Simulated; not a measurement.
# GaSrGeH, r2SCAN with spin-orbit coupling: a self-consistent calculation at fixed positions

Program: an electronic-structure code (development build), plane waves with its own PAW datasets. The cell is a known structure type with other elements put in, then strained and with its atoms displaced. It was generated, and needn't be a real material.

## Input

Lengths are in Å, energies in eV and positions fractional. Keys for the starting density, mixing and convergence are left out.

```yaml
crystal:
  lattice:
    - [2.161454, 3.641919, 0.026373]
    - [-2.02285, 3.561896, -0.039978]
    - [0.079891, -0.009458, 5.040003]
  atoms:
    - { symbol: Ga, position: [0.680998, 0.631487, 0.565463] }
    - { symbol: Sr, position: [0.017882, 0.004338, 0.004264] }
    - { symbol: Ge, position: [0.331188, 0.345282, 0.525382] }
    - { symbol: H, position: [0.645094, 0.684066, 0.878864] }
kpoints:
  mp_grid: { grid: [5, 5, 4], shift: [0.5, 0.0, 0.0] }
magnetization:
  noncollinear: true
  spin_orbit: true
scf:
  occupations: { method: fermi_dirac }
hamiltonian:
  pseudopotentials: { kind: paw_fr }
  xc: r2scan
basis:
  ecutwfc: 500
```

## Result

- Free energy: -11656.4403 eV per cell, -2914.1101 eV per atom (its zero depends on the PAW datasets)
- Energy extrapolated to zero smearing: -11656.4400 eV per cell
- Valence electrons: 38
- k-points at the start of the run: 51
- Spin: spinor wavefunctions, with every site's spin moment under 0.01 μB

Electrons near each atom are the smooth valence density's integral over a sphere (radii in Å: Ga 1.40, Sr 1.40, Ge 1.40, H 0.66). The spheres may overlap, only waves up to 11 Å⁻¹ are summed, and the values aren't ionic charges.

| Atom | Electrons |
|---|---|
| Ga 1 | 12.45 |
| Sr 2 | 8.04 |
| Ge 3 | 13.20 |
| H 4 | 0.74 |

Long-wave Fourier components of the smooth valence density, as the integral over the cell of the density times exp(-iG·r), in electrons:

| h k l | d, Å | Re | Im |
|---|---|---|---|
| 0 0 1 | 5.038 | -14.4 | 6.81 |
| 1 0 0 | 3.677 | -4.44 | -0.38 |
| 1 1 0 | 3.600 | -3.52 | -1.04 |
| 0 1 0 | 3.556 | -7.56 | -0.97 |
| 1 0 1 | 3.007 | 10.1 | -1.98 |
| 0 1 -1 | 2.946 | 17.1 | 5.78 |
| 1 1 -1 | 2.936 | 9.18 | 0.43 |
| 1 0 -1 | 2.935 | 14.6 | 3.39 |
| 1 1 1 | 2.922 | 13.9 | -4.37 |
| 0 1 1 | 2.866 | 13.1 | -1.47 |
| 0 0 2 | 2.519 | 17.4 | -8.21 |
| 2 1 0 | 2.117 | 17.9 | -0.64 |
| 1 0 2 | 2.103 | -0.68 | 0.90 |
| 1 -1 0 | 2.090 | 17.4 | -1.62 |

This state isn't known to be the ground state.
